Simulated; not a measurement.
# Mo2Al2B2, ωPBEh: a self-consistent calculation at fixed positions

Program: an electronic-structure code (development build), plane waves with its own PAW datasets. The cell matches entry 1528606 of the Crystallography Open Database, at 1.022 times its volume per atom.

## Input

Lengths are in Å, energies in eV and positions fractional. Keys for the starting density, mixing and convergence are left out.

```yaml
crystal:
  lattice:
    - [3.235786, 0.0, 0.0]
    - [1.617893, -7.044282, 0.0]
    - [0.0, 0.0, -3.124971]
  atoms:
    - { symbol: Mo, position: [0.0891, 0.8218, 0.75] }
    - { symbol: Mo, position: [0.9109, 0.1782, 0.25] }
    - { symbol: Al, position: [0.304, 0.392, 0.75] }
    - { symbol: Al, position: [0.696, 0.608, 0.25] }
    - { symbol: B, position: [0.465, 0.07, 0.75] }
    - { symbol: B, position: [0.535, 0.93, 0.25] }
kpoints:
  mp_grid: { grid: [4, 2, 4], shift: [0, 0, 0] }
magnetization:
  spin_polarized: false
scf:
  occupations: { method: methfessel_paxton, width: 0.0372 }
hamiltonian:
  pseudopotentials: { kind: paw }
  xc: wpbeh
basis:
  ecutwfc: 420
```

## Result

The hybrid ran on the mesh above. Its free energy and density were then corrected to a 6×3×6 mesh, by adding the change that a PBE run showed between the two meshes.

- Free energy: -11304.5720 eV per cell, -1884.0953 eV per atom (its zero depends on the PAW datasets)
- Valence electrons: 40
- k-points at the start of the run: 18
- Spin: not polarised

Electrons near each atom are the smooth valence density's integral over a sphere (radii in Å: Mo 1.40, Al 1.40, B 1.15). The spheres may overlap, only waves up to 11 Å⁻¹ are summed, and the values aren't ionic charges.

| Atom | Electrons |
|---|---|
| Mo 1 | 12.93 |
| Mo 2 | 12.93 |
| Al 3 | 2.47 |
| Al 4 | 2.47 |
| B 5 | 3.21 |
| B 6 | 3.21 |

Long-wave Fourier components of the smooth valence density, as its integral over the cell times exp(-iG·r), in electrons:

| h k l | d, Å | Re | Im |
|---|---|---|---|
| 0 1 0 | 7.044 | 12.0 | 0.00 |
| 0 2 0 | 3.522 | -8.63 | 0.00 |
| 1 0 0 | 3.154 | 10.5 | 0.00 |
| 1 1 0 | 3.154 | 10.5 | 0.00 |
| 0 1 1 | 2.857 | -11.5 | 0.00 |
| 0 1 -1 | 2.857 | 11.5 | 0.00 |
| 1 2 0 | 2.664 | -2.79 | 0.00 |
| 1 -1 0 | 2.664 | -2.80 | 0.00 |
| 0 3 0 | 2.348 | -10.4 | 0.00 |
| 0 2 1 | 2.337 | -7.48 | 0.00 |
| 0 2 -1 | 2.337 | 7.48 | 0.00 |
| 1 0 1 | 2.220 | 5.73 | 0.00 |
| 1 0 -1 | 2.220 | -5.73 | 0.00 |
| 1 1 1 | 2.220 | -5.73 | 0.00 |

This state isn't known to be the ground state.
